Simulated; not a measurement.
# Sn4Sr8, a composed functional: a self-consistent calculation at fixed positions

Program: an electronic-structure code (development build), plane waves with its own PAW datasets. The cell is a known structure type with other elements put in, then strained and with its atoms displaced. It was generated, and needn't be a real material.

## Input

Lengths are in Å, energies in eV and positions fractional. Keys for the starting density, mixing and convergence are left out.

```yaml
crystal:
  lattice:
    - [8.4346, -0.084362, 0.030829]
    - [-0.051773, 5.152342, 0.017713]
    - [0.035457, 0.033195, 9.609497]
  atoms:
    - { symbol: Sn, position: [0.280609, 0.277788, 0.392485] }
    - { symbol: Sn, position: [0.198998, 0.771185, 0.911118] }
    - { symbol: Sn, position: [0.76519, 0.289852, 0.115377] }
    - { symbol: Sn, position: [0.747905, 0.701318, 0.614093] }
    - { symbol: Sr, position: [0.15992, 0.218757, 0.064552] }
    - { symbol: Sr, position: [0.281484, 0.681778, 0.542382] }
    - { symbol: Sr, position: [0.640716, 0.229866, 0.448461] }
    - { symbol: Sr, position: [0.880885, 0.769463, 0.941247] }
    - { symbol: Sr, position: [0.033699, 0.195253, 0.668405] }
    - { symbol: Sr, position: [0.470932, 0.791535, 0.154002] }
    - { symbol: Sr, position: [0.5501, 0.24322, 0.811701] }
    - { symbol: Sr, position: [0.977713, 0.783351, 0.299223] }
kpoints:
  mp_grid: { grid: [2, 4, 2], shift: [0.5, 0.5, 0.0] }
magnetization:
  spin_polarized: false
scf:
  occupations: { method: fermi_dirac, width: 0.0857 }
  lower_state_search: "off"
hamiltonian:
  pseudopotentials: { kind: paw }
  xc: { exchange: rpw86, correlation: lda }
basis:
  ecutwfc: 420
```

## Result

- Free energy: -53522.3765 eV per cell, -4460.1980 eV per atom (its zero depends on the PAW datasets)
- Energy extrapolated to zero smearing: -53522.3736 eV per cell
- Valence electrons: 136
- k-points at the start of the run: 8
- Spin: not polarised

Electrons near each atom are the smooth valence density's integral over a sphere (radii in Å: Sn 1.40, Sr 1.40). The spheres may overlap, only waves up to 11 Å⁻¹ are summed, and the values aren't ionic charges.

| Atom | Electrons |
|---|---|
| Sn 1 | 12.59 |
| Sn 2 | 12.60 |
| Sn 3 | 12.44 |
| Sn 4 | 12.43 |
| Sr 5 | 8.21 |
| Sr 6 | 8.25 |
| Sr 7 | 8.13 |
| Sr 8 | 8.25 |
| Sr 9 | 8.06 |
| Sr 10 | 8.03 |
| Sr 11 | 8.01 |
| Sr 12 | 8.05 |

Long-wave Fourier components of the smooth valence density, as the integral over the cell of the density times exp(-iG·r), in electrons:

| h k l | d, Å | Re | Im |
|---|---|---|---|
| 0 0 1 | 9.609 | 1.66 | -1.97 |
| 1 0 0 | 8.433 | 6.89 | -1.86 |
| 1 0 1 | 6.362 | 5.52 | 3.61 |
| 1 0 -1 | 6.315 | 11.3 | -2.44 |
| 0 1 0 | 5.152 | -0.51 | -0.57 |
| 0 0 2 | 4.805 | 15.2 | -4.45 |
| 0 1 1 | 4.553 | -5.31 | 4.57 |
| 0 1 -1 | 4.527 | 18.6 | 4.82 |
| 1 -1 0 | 4.436 | 1.62 | -12.1 |
| 1 1 0 | 4.357 | 5.28 | 5.67 |
| 2 0 0 | 4.217 | -25.9 | -6.18 |
| 1 0 2 | 4.188 | 23.9 | -7.96 |
| 1 0 -2 | 4.161 | -22.2 | -5.87 |
| 1 -1 -1 | 4.031 | -19.4 | -7.24 |

This state isn't known to be the ground state.
